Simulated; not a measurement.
# Zr4As4, PBE: a self-consistent calculation at fixed positions

Program: an electronic-structure code (development build), plane waves with its own PAW datasets. The cell is strained, with displaced atoms. It was generated, and needn't be a real material.

## Input

Lengths are in Å, energies in eV and positions fractional. Keys for the starting density, mixing and convergence are left out.

```yaml
crystal:
  lattice:
    - [1.89781, 3.139046, 0.027277]
    - [-1.933315, 3.159545, 0.020581]
    - [0.02265, 0.093461, 13.385945]
  atoms:
    - { symbol: Zr, position: [0.360035, 0.332104, 0.127933] }
    - { symbol: Zr, position: [0.663922, 0.67718, 0.611467] }
    - { symbol: Zr, position: [0.30791, 0.327439, 0.392935] }
    - { symbol: Zr, position: [0.678628, 0.662572, 0.878824] }
    - { symbol: As, position: [0.992858, 0.062182, 0.006108] }
    - { symbol: As, position: [0.005859, 0.994889, 0.502894] }
    - { symbol: As, position: [0.662664, 0.687539, 0.248714] }
    - { symbol: As, position: [0.333805, 0.302212, 0.742575] }
kpoints:
  mp_grid: { grid: [6, 6, 2], shift: [0.5, 0.0, 0.0] }
magnetization:
  spin_polarized: false
scf:
  occupations: { method: fermi_dirac }
  lower_state_search: "off"
hamiltonian:
  pseudopotentials: { kind: paw }
  xc: pbe
basis:
  ecutwfc: 420
```

## Result

- Free energy: -36168.3349 eV per cell, -4521.0419 eV per atom (its zero depends on the PAW datasets)
- Energy extrapolated to zero smearing: -36168.2823 eV per cell
- Valence electrons: 108
- k-points at the start of the run: 36
- Spin: not polarised

Electrons near each atom are the smooth valence density's integral over a sphere (radii in Å: Zr 1.40, As 1.40). The spheres may overlap, only waves up to 11 Å⁻¹ are summed, and the values aren't ionic charges.

| Atom | Electrons |
|---|---|
| Zr 1 | 10.13 |
| Zr 2 | 10.18 |
| Zr 3 | 10.12 |
| Zr 4 | 9.98 |
| As 5 | 14.44 |
| As 6 | 14.69 |
| As 7 | 14.31 |
| As 8 | 14.27 |

Long-wave Fourier components of the smooth valence density, as its integral over the cell times exp(-iG·r), in electrons:

| h k l | d, Å | Re | Im |
|---|---|---|---|
| 0 0 1 | 13.385 | -2.07 | -0.41 |
| 0 0 2 | 6.692 | 4.07 | -3.18 |
| 0 0 3 | 4.462 | -2.52 | -0.21 |
| 0 0 4 | 3.346 | 17.5 | 1.74 |
| 0 1 0 | 3.289 | 0.55 | -4.02 |
| 1 0 0 | 3.257 | -2.14 | 0.31 |
| 0 1 1 | 3.197 | 3.86 | -3.26 |
| 0 1 -1 | 3.191 | -5.42 | -4.19 |
| 1 0 1 | 3.172 | 3.12 | 2.88 |
| 1 0 -1 | 3.157 | -3.83 | 2.23 |
| 1 1 0 | 3.149 | -5.79 | -4.12 |
| 1 1 1 | 3.075 | -0.98 | -4.48 |
| 1 1 -1 | 3.055 | 3.90 | -2.05 |
| 0 1 2 | 2.957 | 24.3 | -4.15 |

This state isn't known to be the ground state.
